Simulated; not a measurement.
# Fe4Ti4O12, PBE +U: a self-consistent calculation at fixed positions

Program: an electronic-structure code (development build), plane waves with its own PAW datasets. The cell is a known structure type with other elements put in, at an estimated volume. It was generated, and needn't be a real material.

## Input

Lengths are in Å, energies in eV and positions fractional. Keys for the starting density, mixing and convergence are left out.

```yaml
crystal:
  lattice:
    - [0.0, 8.47067449, 0.0]
    - [4.89054868, 0.0, 0.0]
    - [-2.44527434, 1.41177576, 4.48284433]
  atoms:
    - { symbol: Fe, position: [0.322185, 0.033445, 0.06689], spin: 3.0 }
    - { symbol: Fe, position: [0.822185, 0.533445, 0.06689], spin: 3.0 }
    - { symbol: Fe, position: [0.177815, 0.466555, 0.93311], spin: -3.0 }
    - { symbol: Fe, position: [0.677815, 0.966555, 0.93311], spin: 3.0 }
    - { symbol: Ti, position: [0.42752, 0.71744, 0.43488], spin: 3.33 }
    - { symbol: Ti, position: [0.92752, 0.21744, 0.43488], spin: -3.33 }
    - { symbol: Ti, position: [0.07248, 0.78256, 0.56512], spin: -3.33 }
    - { symbol: Ti, position: [0.57248, 0.28256, 0.56512], spin: -3.33 }
    - { symbol: O, position: [0.387695, 0.174615, 0.73923] }
    - { symbol: O, position: [0.887695, 0.674615, 0.73923] }
    - { symbol: O, position: [0.023845, 0.200765, 0.73923] }
    - { symbol: O, position: [0.523845, 0.700765, 0.73923] }
    - { symbol: O, position: [0.218845, 0.733465, 0.73923] }
    - { symbol: O, position: [0.718845, 0.233465, 0.73923] }
    - { symbol: O, position: [0.112305, 0.325385, 0.26077] }
    - { symbol: O, position: [0.612305, 0.825385, 0.26077] }
    - { symbol: O, position: [0.476155, 0.299235, 0.26077] }
    - { symbol: O, position: [0.976155, 0.799235, 0.26077] }
    - { symbol: O, position: [0.281155, 0.766535, 0.26077] }
    - { symbol: O, position: [0.781155, 0.266535, 0.26077] }
kpoints:
  mp_grid: { grid: [3, 4, 4], shift: [0.0, 0.0, 0.0] }
magnetization:
  spin_polarized: true
scf:
  occupations: { method: cold, width: 0.049 }
  lower_state_search: "off"
hamiltonian:
  pseudopotentials: { kind: paw }
  xc: pbe
  hubbard:
    projectors: atomic
    sites:
      - { species: Fe, l: d, u_eff: 2.6 }
      - { species: Ti, l: d, u_eff: 5.53 }
total_charge: 1
basis:
  ecutwfc: 420
```

## Result

- Free energy: -34725.5244 eV per cell, -1736.2762 eV per atom (its zero depends on the PAW datasets)
- Valence electrons: 183
- Spin: collinear
- Total spin moment of the cell: about 9.0 μB

Electrons near each atom are the smooth valence density's integral over a sphere (radii in Å: Fe 1.40, Ti 1.40, O 0.95). The spheres may overlap, only waves up to 11 Å⁻¹ are summed, and the values aren't ionic charges. The spin moments are the program's own, from other spheres that don't overlap.

| Atom | Electrons | Spin moment, μB |
|---|---|---|
| Fe 1 | 15.85 | 3.48 |
| Fe 2 | 15.87 | 3.45 |
| Fe 3 | 15.93 | -3.22 |
| Fe 4 | 15.83 | 3.56 |
| Ti 5 | 12.68 | 0.04 |
| Ti 6 | 12.68 | 0.03 |
| Ti 7 | 12.68 | 0.04 |
| Ti 8 | 12.68 | 0.06 |
| O 9 | 5.86 | 0.02 |
| O 10 | 5.86 | 0.09 |
| O 11 | 5.86 | 0.01 |
| O 12 | 5.86 | 0.09 |
| O 13 | 5.86 | 0.01 |
| O 14 | 5.86 | 0.09 |
| O 15 | 5.86 | 0.02 |
| O 16 | 5.86 | 0.09 |
| O 17 | 5.86 | 0.09 |
| O 18 | 5.86 | 0.03 |
| O 19 | 5.86 | 0.02 |
| O 20 | 5.86 | 0.08 |

Long-wave Fourier components of the smooth valence density, as its integral over the cell times exp(-iG·r), in electrons:

| h k l | d, Å | Re | Im |
|---|---|---|---|
| 1 0 0 | 8.079 | 0.03 | -0.05 |
| 1 0 1 | 4.541 | 0.10 | -0.03 |
| 0 0 1 | 4.483 | 10.8 | 0.02 |
| 0 1 0 | 4.293 | -0.08 | -0.01 |
| 0 1 -1 | 4.293 | -0.05 | 0.01 |
| 1 1 0 | 4.040 | -6.53 | -0.01 |
| 1 -1 1 | 4.040 | -6.55 | 0.04 |
| 2 0 0 | 4.040 | -6.51 | -0.02 |
| 1 1 -1 | 3.584 | -26.3 | 0.00 |
| 1 -1 0 | 3.584 | -26.2 | 0.02 |
| 2 0 1 | 3.584 | -26.3 | -0.05 |
| 1 0 -1 | 3.499 | -0.02 | -0.09 |
| 2 1 0 | 3.179 | 0.07 | 0.01 |
| 2 -1 1 | 3.179 | 0.03 | 0.07 |

This state isn't known to be the ground state.
